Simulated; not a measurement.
# CuV2As3, a composed functional: a self-consistent calculation at fixed positions

Program: an electronic-structure code (development build), plane waves with its own PAW datasets. The cell is a known structure type with other elements put in, at an estimated volume. It was generated, and needn't be a real material.

## Input

Lengths are in Å, energies in eV and positions fractional. Keys for the starting density, mixing and convergence are left out.

```yaml
crystal:
  lattice:
    - [3.672458, 0.0, 0.0]
    - [0.0, 3.672458, 0.0]
    - [0.0, 0.0, 8.10571]
  atoms:
    - { symbol: Cu, position: [0.0, 0.0, 0.0], spin: 1.0 }
    - { symbol: V, position: [0.0, 0.5, 0.7365], spin: -2.0 }
    - { symbol: V, position: [0.5, 0.0, 0.2635], spin: 2.0 }
    - { symbol: As, position: [0.5, 0.5, 0.0] }
    - { symbol: As, position: [0.0, 0.5, 0.3835] }
    - { symbol: As, position: [0.5, 0.0, 0.6165] }
kpoints:
  mp_grid: { grid: [5, 5, 3], shift: [0, 0, 0] }
magnetization:
  spin_polarized: true
scf:
  occupations: { method: fermi_dirac }
hamiltonian:
  pseudopotentials: { kind: paw }
  xc: { preset: r2scan0, exx: 0.39 }
basis:
  ecutwfc: 500
```

## Result

- Free energy: -27047.5248 eV per cell, -4507.9208 eV per atom (its zero depends on the PAW datasets)
- Energy extrapolated to zero smearing: -27047.5236 eV per cell
- Valence electrons: 90
- k-points at the start of the run: 18
- Spin: collinear
- Total spin moment of the cell: about -0.3 μB

Electrons near each atom are the smooth valence density's integral over a sphere (radii in Å: Cu 1.40, V 1.40, As 1.40). The spheres may overlap, only waves up to 11 Å⁻¹ are summed, and the values aren't ionic charges. The spin moments are the program's own, from other spheres that don't overlap.

| Atom | Electrons | Spin moment, μB |
|---|---|---|
| Cu 1 | 18.54 | -0.02 |
| V 2 | 11.74 | -2.38 |
| V 3 | 11.73 | 2.34 |
| As 4 | 14.16 | -0.16 |
| As 5 | 13.92 | -0.42 |
| As 6 | 13.95 | 0.42 |

Long-wave Fourier components of the smooth valence density, as its integral over the cell times exp(-iG·r), in electrons:

| h k l | d, Å | Re | Im |
|---|---|---|---|
| 0 0 1 | 8.106 | 9.32 | 0.01 |
| 0 0 2 | 4.053 | 11.2 | -0.02 |
| 0 1 0 | 3.672 | 4.51 | 0.00 |
| 1 0 0 | 3.672 | 4.49 | 0.00 |
| 0 1 1 | 3.345 | 4.51 | -3.36 |
| 0 1 -1 | 3.345 | 4.51 | 3.36 |
| 1 0 1 | 3.345 | 4.56 | 3.34 |
| 1 0 -1 | 3.345 | 4.56 | -3.34 |
| 0 1 2 | 2.721 | 4.63 | -16.0 |
| 0 1 -2 | 2.721 | 4.63 | 16.0 |
| 1 0 2 | 2.721 | 4.61 | 16.0 |
| 1 0 -2 | 2.721 | 4.61 | -16.0 |
| 0 0 3 | 2.702 | 38.1 | -0.06 |
| 1 1 0 | 2.597 | -10.1 | 0.00 |

This state isn't known to be the ground state.
